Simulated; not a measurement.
# CsGdS2Ba2H2Re2, PBE: a self-consistent calculation at fixed positions

Program: an electronic-structure code (development build), plane waves with its own PAW datasets. The cell is a stack of two films. It was generated, and needn't be a real material.

## Input

Lengths are in Å, energies in eV and positions fractional. Keys for the starting density, mixing and convergence are left out.

```yaml
crystal:
  lattice:
    - [8.324605, 0.019542, 0.041839]
    - [0.009917, 4.309047, -0.020315]
    - [0.039514, -0.037799, 7.997174]
  symmetry: { detect: false, time_reversal: true }
  atoms:
    - { symbol: Cs, position: [0.141111, 0.533282, 0.337044] }
    - { symbol: Gd, position: [0.651808, 0.999573, 0.351342], spin: 7.0 }
    - { symbol: S, position: [0.808978, 0.559699, 0.137755] }
    - { symbol: S, position: [0.389394, 0.085997, 0.083611] }
    - { symbol: Ba, position: [0.420254, 0.341806, 0.848612] }
    - { symbol: Ba, position: [0.831062, 0.853308, 0.913685] }
    - { symbol: H, position: [0.547364, 0.848241, 0.762492] }
    - { symbol: H, position: [0.390524, 0.352516, 0.532986] }
    - { symbol: Re, position: [0.761117, 0.356797, 0.618863], spin: 2.0 }
    - { symbol: Re, position: [0.166481, 0.838517, 0.622658], spin: 2.0 }
kpoints:
  mp_grid: { grid: [2, 4, 3], shift: [0.5, 0.5, 0.0] }
magnetization:
  spin_polarized: true
scf:
  occupations: { method: fermi_dirac }
  lower_state_search: standard
hamiltonian:
  pseudopotentials: { kind: paw }
  xc: pbe
basis:
  ecutwfc: 420
```

## Result

- Free energy: -50462.6071 eV per cell, -5046.2607 eV per atom (its zero depends on the PAW datasets)
- Energy extrapolated to zero smearing: -50462.4899 eV per cell
- Valence electrons: 91
- k-points at the start of the run: 12
- Spin: collinear
- Total spin moment of the cell: about 8.0 μB

Electrons near each atom are the smooth valence density's integral over a sphere (radii in Å: Cs 1.40, Gd 1.40, S 1.32, Ba 1.40, H 0.66, Re 1.40). The spheres may overlap, only waves up to 11 Å⁻¹ are summed, and the values aren't ionic charges. The spin moments are the program's own, from other spheres that don't overlap.

| Atom | Electrons | Spin moment, μB |
|---|---|---|
| Cs 1 | 6.80 | 0.05 |
| Gd 2 | 15.64 | 6.89 |
| S 3 | 5.66 | -0.03 |
| S 4 | 5.59 | -0.01 |
| Ba 5 | 7.77 | 0.00 |
| Ba 6 | 7.75 | -0.01 |
| H 7 | 0.60 | -0.03 |
| H 8 | 0.55 | -0.03 |
| Re 9 | 13.26 | -2.19 |
| Re 10 | 13.19 | 2.74 |

Long-wave Fourier components of the smooth valence density, as its integral over the cell times exp(-iG·r), in electrons:

| h k l | d, Å | Re | Im |
|---|---|---|---|
| 1 0 0 | 8.324 | -4.14 | 13.9 |
| 0 0 1 | 7.997 | -14.1 | 4.87 |
| 1 0 1 | 5.796 | 1.49 | 2.68 |
| 1 0 -1 | 5.738 | -10.2 | -6.58 |
| 0 1 0 | 4.309 | 7.20 | 0.91 |
| 2 0 0 | 4.162 | -22.7 | -8.37 |
| 0 0 2 | 3.998 | -2.73 | -2.54 |
| 1 1 0 | 3.834 | -0.24 | 13.5 |
| 1 -1 0 | 3.819 | -15.0 | -10.2 |
| 0 1 -1 | 3.808 | -3.33 | 6.21 |
| 0 1 1 | 3.778 | -1.25 | -5.76 |
| 2 0 1 | 3.707 | 2.70 | 21.1 |
| 2 0 -1 | 3.677 | 20.7 | 26.6 |
| 1 0 2 | 3.618 | -3.63 | -11.0 |

This state isn't known to be the ground state.
